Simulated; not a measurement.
# FeNi, PBEsol with spin-orbit coupling: a self-consistent calculation at fixed positions

Program: an electronic-structure code (development build), plane waves with its own PAW datasets. The cell is a known structure type with other elements put in, at an estimated volume, with no exact symmetry. It was generated, and needn't be a real material.

## Input

Lengths are in Å, energies in eV and positions fractional. Keys for the starting density, mixing and convergence are left out.

```yaml
crystal:
  lattice:
    - [2.44717699, -0.03222901, -0.02278885]
    - [-0.06171644, 2.36007947, -0.01767236]
    - [0.05640787, 0.07408381, 3.50013747]
  atoms:
    - { symbol: Fe, position: [0.975347851, 0.973052608, 0.974004562], spin: 3.83, spin_axis: [0.19484, -0.80456, -0.561] }
    - { symbol: Ni, position: [0.530231787, 0.507825192, 0.472840874], spin: 1.91, spin_axis: [-0.83824, 0.03923, 0.54388] }
kpoints:
  mp_grid: { grid: [7, 7, 5], shift: [0.5, 0.0, 0.0] }
magnetization:
  noncollinear: true
  spin_orbit: true
scf:
  occupations: { method: fermi_dirac }
hamiltonian:
  pseudopotentials: { kind: paw_fr }
  xc: pbesol
basis:
  ecutwfc: 420
```

## Result

The moments were held by a constraint that the input above leaves out: spin_locking {"lock_directions": true}.

- Free energy: -10254.1425 eV per cell, -5127.0712 eV per atom (its zero depends on the PAW datasets)
- Energy extrapolated to zero smearing: -10254.0856 eV per cell
- Valence electrons: 34
- k-points at the start of the run: 245
- Spin: spinor wavefunctions
- Total spin moment of the cell: about (0.4, -1.7, -1.2) μB

Electrons near each atom are the smooth valence density's integral over a sphere (radii in Å: Fe 1.40, Ni 1.38). The spheres may overlap, only waves up to 11 Å⁻¹ are summed, and the values aren't ionic charges. The spin moments are the program's own, under a smooth weight round each atom that overlaps its neighbours', so an atom can show some of a neighbour's spin and they needn't add up to the total.

| Atom | Electrons | Spin moment (x, y, z), μB |
|---|---|---|
| Fe 1 | 16.36 | 0.40, -1.64, -1.14 |
| Ni 2 | 18.36 | 0.01, -0.05, -0.03 |

Long-wave Fourier components of the smooth valence density, as its integral over the cell times exp(-iG·r), in electrons:

| h k l | d, Å | Re | Im |
|---|---|---|---|
| 0 0 1 | 3.501 | -2.11 | -0.46 |
| 1 0 0 | 2.446 | -2.07 | 3.84 |
| 0 1 0 | 2.359 | -2.28 | 2.22 |
| 1 0 1 | 2.011 | 18.4 | 2.42 |
| 1 0 -1 | 1.998 | 18.1 | -3.74 |
| 0 1 1 | 1.969 | 18.0 | 3.93 |
| 0 1 -1 | 1.944 | 18.0 | -2.17 |
| 0 0 2 | 1.750 | 15.6 | 5.41 |
| 1 -1 0 | 1.732 | 16.2 | -1.38 |
| 1 1 0 | 1.665 | 14.9 | 0.09 |
| 1 -1 -1 | 1.556 | -1.62 | 1.39 |
| 1 -1 1 | 1.550 | -1.97 | 0.67 |
| 1 1 1 | 1.512 | -2.56 | 3.33 |
| 1 1 -1 | 1.496 | -1.31 | 4.02 |
